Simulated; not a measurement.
# O4Cl4Ti4, PBE +U: a self-consistent calculation at fixed positions

Program: an electronic-structure code (development build), plane waves with its own PAW datasets. The cell is strained, with displaced atoms. It was generated, and needn't be a real material.

## Input

Lengths are in Å, energies in eV and positions fractional. Keys for the starting density, mixing and convergence are left out.

```yaml
crystal:
  lattice:
    - [3.649208, -0.058674, -0.021155]
    - [-0.104174, 6.532537, -0.070179]
    - [-0.044952, -0.083992, 7.883102]
  atoms:
    - { symbol: O, position: [0.756704, 0.377218, 0.943586] }
    - { symbol: O, position: [0.764848, 0.875132, 0.942831] }
    - { symbol: O, position: [0.244421, 0.122045, 0.054605] }
    - { symbol: O, position: [0.2284, 0.629815, 0.053197] }
    - { symbol: Cl, position: [0.256597, 0.112874, 0.658301] }
    - { symbol: Cl, position: [0.230871, 0.635399, 0.675349] }
    - { symbol: Cl, position: [0.74356, 0.365955, 0.331657] }
    - { symbol: Cl, position: [0.74178, 0.871463, 0.331789] }
    - { symbol: Ti, position: [0.245749, 0.379003, 0.877511], spin: 1.0 }
    - { symbol: Ti, position: [0.260441, 0.871506, 0.886976], spin: 1.0 }
    - { symbol: Ti, position: [0.737721, 0.135708, 0.112775], spin: 1.0 }
    - { symbol: Ti, position: [0.747597, 0.626652, 0.112124], spin: 1.0 }
kpoints:
  mp_grid: { grid: [5, 3, 3], shift: [0.5, 0.0, 0.0] }
magnetization:
  spin_polarized: true
scf:
  occupations: { method: fermi_dirac }
hamiltonian:
  pseudopotentials: { kind: paw }
  xc: pbe
  hubbard:
    projectors: all-electron-ortho-atomic
    sites: [{ species: Ti, l: d, u_eff: 2.48 }]
basis:
  ecutwfc: 420
```

## Result

- Free energy: -16595.8404 eV per cell, -1382.9867 eV per atom (its zero depends on the PAW datasets)
- Energy extrapolated to zero smearing: -16595.8394 eV per cell
- Valence electrons: 100
- k-points at the start of the run: 23
- Spin: collinear
- Total spin moment of the cell: about 0.0 μB

Electrons near each atom are the smooth valence density's integral over a sphere (radii in Å: O 0.95, Cl 1.28, Ti 1.40). The spheres may overlap, only waves up to 11 Å⁻¹ are summed, and the values aren't ionic charges. The spin moments are the program's own, from other spheres that don't overlap.

| Atom | Electrons | Spin moment, μB |
|---|---|---|
| O 1 | 5.89 | 0.02 |
| O 2 | 5.88 | -0.02 |
| O 3 | 5.88 | -0.02 |
| O 4 | 5.89 | 0.02 |
| Cl 5 | 6.29 | 0.00 |
| Cl 6 | 6.37 | 0.00 |
| Cl 7 | 6.33 | 0.01 |
| Cl 8 | 6.31 | 0.00 |
| Ti 9 | 11.60 | -0.62 |
| Ti 10 | 11.88 | 0.61 |
| Ti 11 | 11.76 | 0.61 |
| Ti 12 | 11.76 | -0.60 |

Long-wave Fourier components of the smooth valence density, as its integral over the cell times exp(-iG·r), in electrons:

| h k l | d, Å | Re | Im |
|---|---|---|---|
| 0 0 1 | 7.881 | 41.7 | 0.64 |
| 0 1 0 | 6.529 | 0.18 | 0.68 |
| 0 1 -1 | 5.082 | 0.11 | 0.85 |
| 0 1 1 | 4.975 | -1.84 | 0.43 |
| 0 0 2 | 3.941 | 10.3 | 0.38 |
| 1 0 0 | 3.648 | 0.38 | 0.04 |
| 0 1 -2 | 3.407 | 1.30 | 0.91 |
| 0 1 2 | 3.342 | 0.39 | -0.55 |
| 1 0 -1 | 3.325 | -27.5 | -0.50 |
| 1 0 1 | 3.295 | 28.5 | 1.20 |
| 0 2 0 | 3.264 | -1.70 | 0.11 |
| 1 -1 0 | 3.229 | -2.53 | -1.43 |
| 1 1 0 | 3.142 | -0.33 | 0.20 |
| 0 2 -1 | 3.039 | 12.3 | -1.73 |

This state isn't known to be the ground state.
